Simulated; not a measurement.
# Si2Ti6C4, PBE: a self-consistent calculation at fixed positions

Program: an electronic-structure code (development build), plane waves with its own PAW datasets. The cell is strained, with displaced atoms. It was generated, and needn't be a real material.

## Input

Lengths are in Å, energies in eV and positions fractional. Keys for the starting density, mixing and convergence are left out.

```yaml
crystal:
  lattice:
    - [1.568461, 2.742765, 0.002429]
    - [-1.556128, 2.735644, 0.017865]
    - [-0.088788, 0.067393, 18.105343]
  atoms:
    - { symbol: Si, position: [0.018764, 0.998025, 0.249982] }
    - { symbol: Si, position: [0.996285, 0.01823, 0.750661] }
    - { symbol: Ti, position: [0.304098, 0.333568, 0.366989] }
    - { symbol: Ti, position: [0.711536, 0.628805, 0.864952] }
    - { symbol: Ti, position: [0.341839, 0.32554, 0.136638] }
    - { symbol: Ti, position: [0.664061, 0.675487, 0.636679] }
    - { symbol: Ti, position: [0.018493, 0.980947, 0.000798] }
    - { symbol: Ti, position: [0.986037, 0.999973, 0.502055] }
    - { symbol: C, position: [0.67934, 0.656682, 0.071298] }
    - { symbol: C, position: [0.353679, 0.316177, 0.570396] }
    - { symbol: C, position: [0.666018, 0.676447, 0.422837] }
    - { symbol: C, position: [0.32487, 0.314725, 0.927139] }
kpoints:
  mp_grid: { grid: [7, 7, 1], shift: [0.5, 0.0, 0.5] }
magnetization:
  spin_polarized: false
scf:
  occupations: { method: gaussian, width: 0.1716 }
  lower_state_search: "off"
hamiltonian:
  pseudopotentials: { kind: paw }
  xc: pbe
basis:
  ecutwfc: 420
```

## Result

- Free energy: -17282.7237 eV per cell, -1440.2270 eV per atom (its zero depends on the PAW datasets)
- Energy extrapolated to zero smearing: -17282.6807 eV per cell
- Valence electrons: 96
- k-points at the start of the run: 25
- Spin: not polarised

Electrons near each atom are the smooth valence density's integral over a sphere (radii in Å: Si 1.40, Ti 1.40, C 1.06). The spheres may overlap, only waves up to 11 Å⁻¹ are summed, and the values aren't ionic charges.

| Atom | Electrons |
|---|---|
| Si 1 | 3.22 |
| Si 2 | 3.23 |
| Ti 3 | 11.34 |
| Ti 4 | 11.24 |
| Ti 5 | 11.15 |
| Ti 6 | 11.15 |
| Ti 7 | 11.25 |
| Ti 8 | 11.23 |
| C 9 | 3.86 |
| C 10 | 3.87 |
| C 11 | 3.90 |
| C 12 | 3.88 |

Long-wave Fourier components of the smooth valence density, as the integral over the cell of the density times exp(-iG·r), in electrons:

| h k l | d, Å | Re | Im |
|---|---|---|---|
| 0 0 1 | 18.104 | -0.05 | 0.08 |
| 0 0 2 | 9.052 | 18.9 | -0.04 |
| 0 0 3 | 6.035 | -0.03 | -0.14 |
| 0 0 4 | 4.526 | -16.3 | 0.30 |
| 0 0 5 | 3.621 | 0.73 | 0.40 |
| 0 0 6 | 3.017 | 14.6 | -2.06 |
| 1 1 0 | 2.739 | -4.67 | -0.06 |
| 1 0 0 | 2.719 | -0.31 | 0.23 |
| 1 1 1 | 2.711 | 13.9 | -0.15 |
| 0 1 0 | 2.709 | -3.03 | -0.45 |
| 1 1 -1 | 2.705 | -13.0 | -0.89 |
| 1 0 -1 | 2.691 | 15.6 | -0.91 |
| 1 0 1 | 2.687 | -14.1 | 0.26 |
| 0 1 1 | 2.684 | -14.4 | -0.68 |

This state isn't known to be the ground state.
